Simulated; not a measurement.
# Nd2Cu2Ga6, PBE +U: a self-consistent calculation at fixed positions

Program: an electronic-structure code (development build), plane waves with its own PAW datasets. The cell matches entry 4344618 of the Crystallography Open Database, at 0.976 times its volume per atom.

## Input

Lengths are in Å, energies in eV and positions fractional. Keys for the starting density, mixing and convergence are left out.

```yaml
crystal:
  lattice:
    - [-2.07846551, 2.07846551, 5.1618227]
    - [4.15693102, -4.15693102, 10.32364539]
    - [2.07846551, 2.07846551, -5.1618227]
  atoms:
    - { symbol: Nd, position: [0.5691, 0.28455, 0.0], spin: 3.0 }
    - { symbol: Nd, position: [0.5691, 0.78455, 0.0], spin: -3.0 }
    - { symbol: Cu, position: [0.1834, 0.0917, 0.0], spin: 1.0 }
    - { symbol: Cu, position: [0.1834, 0.5917, 0.0], spin: -1.0 }
    - { symbol: Ga, position: [0.9558, 0.4779, 0.0], spin: 0.0 }
    - { symbol: Ga, position: [0.9558, 0.9779, 0.0], spin: 0.0 }
    - { symbol: Ga, position: [0.8197, 0.15985, 0.5], spin: 0.0 }
    - { symbol: Ga, position: [0.8197, 0.65985, 0.5], spin: 0.0 }
    - { symbol: Ga, position: [0.3197, 0.40985, 0.5], spin: 0.0 }
    - { symbol: Ga, position: [0.3197, 0.90985, 0.5], spin: 0.0 }
kpoints:
  mp_grid: { grid: [5, 3, 6], shift: [0.0, 0.0, 0.0] }
magnetization:
  spin_polarized: true
scf:
  occupations: { method: fermi_dirac }
hamiltonian:
  pseudopotentials: { kind: paw }
  xc: pbe
  hubbard:
    projectors: all-electron-ortho-atomic
    sites:
      - { species: Cu, l: d, u_eff: 3.81 }
      - { species: Nd, l: f, u_eff: 5.83 }
basis:
  ecutwfc: 420
```

## Result

- Free energy: -50612.7534 eV per cell, -5061.2753 eV per atom (its zero depends on the PAW datasets)
- Energy extrapolated to zero smearing: -50612.7031 eV per cell
- Valence electrons: 144
- k-points at the start of the run: 46
- Spin: collinear
- Total spin moment of the cell: about 0.0 μB

Electrons near each atom are the smooth valence density's integral over a sphere (radii in Å: Nd 1.40, Cu 1.40, Ga 1.40). The spheres may overlap, only waves up to 11 Å⁻¹ are summed, and the values aren't ionic charges. The spin moments are the program's own, from other spheres that don't overlap.

| Atom | Electrons | Spin moment, μB |
|---|---|---|
| Nd 1 | 11.45 | 3.05 |
| Nd 2 | 11.45 | -3.05 |
| Cu 3 | 18.91 | 0.00 |
| Cu 4 | 18.91 | 0.00 |
| Ga 5 | 12.49 | 0.00 |
| Ga 6 | 12.49 | 0.00 |
| Ga 7 | 12.32 | 0.00 |
| Ga 8 | 12.32 | 0.00 |
| Ga 9 | 12.33 | 0.00 |
| Ga 10 | 12.33 | 0.00 |

Long-wave Fourier components of the smooth valence density, as the integral over the cell of the density times exp(-iG·r), in electrons:

| h k l | d, Å | Re | Im |
|---|---|---|---|
| 1 2 -1 | 5.162 | -19.3 | 4.93 |
| 1 0 -1 | 3.856 | 17.5 | -16.7 |
| 0 2 -1 | 3.856 | 17.5 | -16.7 |
| 1 0 0 | 3.856 | 17.5 | -16.7 |
| 0 2 0 | 3.856 | 17.5 | -16.7 |
| 0 0 1 | 2.939 | 23.4 | 0.00 |
| 1 -2 0 | 2.939 | 23.4 | 0.00 |
| 2 2 -2 | 2.651 | -17.6 | 31.5 |
| 1 4 -2 | 2.651 | -17.6 | 31.5 |
| 2 2 -1 | 2.651 | -17.6 | 31.5 |
| 1 4 -1 | 2.651 | -17.6 | 31.5 |
| 2 4 -2 | 2.581 | -3.10 | -1.04 |
| 1 2 -2 | 2.554 | 23.8 | -44.3 |
| 2 0 -1 | 2.554 | 23.8 | -44.3 |

This state isn't known to be the ground state. An open f shell has many self-consistent states, and a run often ends in a higher one.
